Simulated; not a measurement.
# Sm2S6Yb2, r2SCAN: a self-consistent calculation at fixed positions

Program: an electronic-structure code (development build), plane waves with its own PAW datasets. The cell is a known structure type with other elements put in, at an estimated volume. It was generated, and needn't be a real material.

## Input

Lengths are in Å, energies in eV and positions fractional. Keys for the starting density, mixing and convergence are left out.

```yaml
crystal:
  lattice:
    - [3.82158, 0.0, 0.0]
    - [1.91079, -6.211781, 0.0]
    - [0.0, 0.0, -9.392148]
  atoms:
    - { symbol: Sm, position: [0.74829, 0.50342, 0.75] }
    - { symbol: Sm, position: [0.25171, 0.49658, 0.25] }
    - { symbol: S, position: [0.35599, 0.28802, 0.93736] }
    - { symbol: S, position: [0.64401, 0.71198, 0.43736] }
    - { symbol: S, position: [0.64401, 0.71198, 0.06264] }
    - { symbol: S, position: [0.35599, 0.28802, 0.56264] }
    - { symbol: Yb, position: [0.0, 0.0, 0.0] }
    - { symbol: Yb, position: [0.0, 0.0, 0.5] }
    - { symbol: S, position: [0.08671, 0.82658, 0.75] }
    - { symbol: S, position: [0.91329, 0.17342, 0.25] }
kpoints:
  mp_grid: { grid: [5, 3, 2], shift: [0.5, 0.0, 0.0] }
magnetization:
  spin_polarized: false
scf:
  occupations: { method: fermi_dirac }
hamiltonian:
  pseudopotentials: { kind: paw }
  xc: r2scan
basis:
  ecutwfc: 500
```

## Result

- Free energy: -49573.7973 eV per cell, -4957.3797 eV per atom (its zero depends on the PAW datasets)
- Energy extrapolated to zero smearing: -49573.4149 eV per cell
- Valence electrons: 116
- k-points at the start of the run: 16 (the crystal's symmetry wasn't imposed)
- Spin: not polarised

Electrons near each atom are the smooth valence density's integral over a sphere (radii in Å: Sm 1.40, S 1.32, Yb 1.40). The spheres may overlap, only waves up to 11 Å⁻¹ are summed, and the values aren't ionic charges.

| Atom | Electrons |
|---|---|
| Sm 1 | 13.57 |
| Sm 2 | 13.57 |
| S 3 | 5.39 |
| S 4 | 5.39 |
| S 5 | 5.39 |
| S 6 | 5.39 |
| Yb 7 | 22.10 |
| Yb 8 | 22.10 |
| S 9 | 5.48 |
| S 10 | 5.48 |

Long-wave Fourier components of the smooth valence density, as its integral over the cell times exp(-iG·r), in electrons:

| h k l | d, Å | Re | Im |
|---|---|---|---|
| 0 1 0 | 6.212 | 16.1 | 0.00 |
| 0 1 1 | 5.181 | -1.90 | 0.00 |
| 0 1 -1 | 5.181 | 1.90 | 0.00 |
| 0 0 2 | 4.696 | 19.8 | 0.00 |
| 0 1 2 | 3.746 | 51.5 | 0.00 |
| 0 1 -2 | 3.746 | 51.5 | 0.00 |
| 1 0 0 | 3.653 | 33.2 | 0.00 |
| 1 1 0 | 3.653 | 33.2 | 0.00 |
| 1 0 1 | 3.404 | -11.8 | 0.00 |
| 1 0 -1 | 3.404 | 11.8 | 0.00 |
| 1 1 1 | 3.404 | 11.8 | 0.00 |
| 1 1 -1 | 3.404 | -11.9 | 0.00 |
| 0 2 0 | 3.106 | 37.9 | 0.00 |
| 0 2 1 | 2.949 | -5.33 | 0.00 |

This state isn't known to be the ground state.
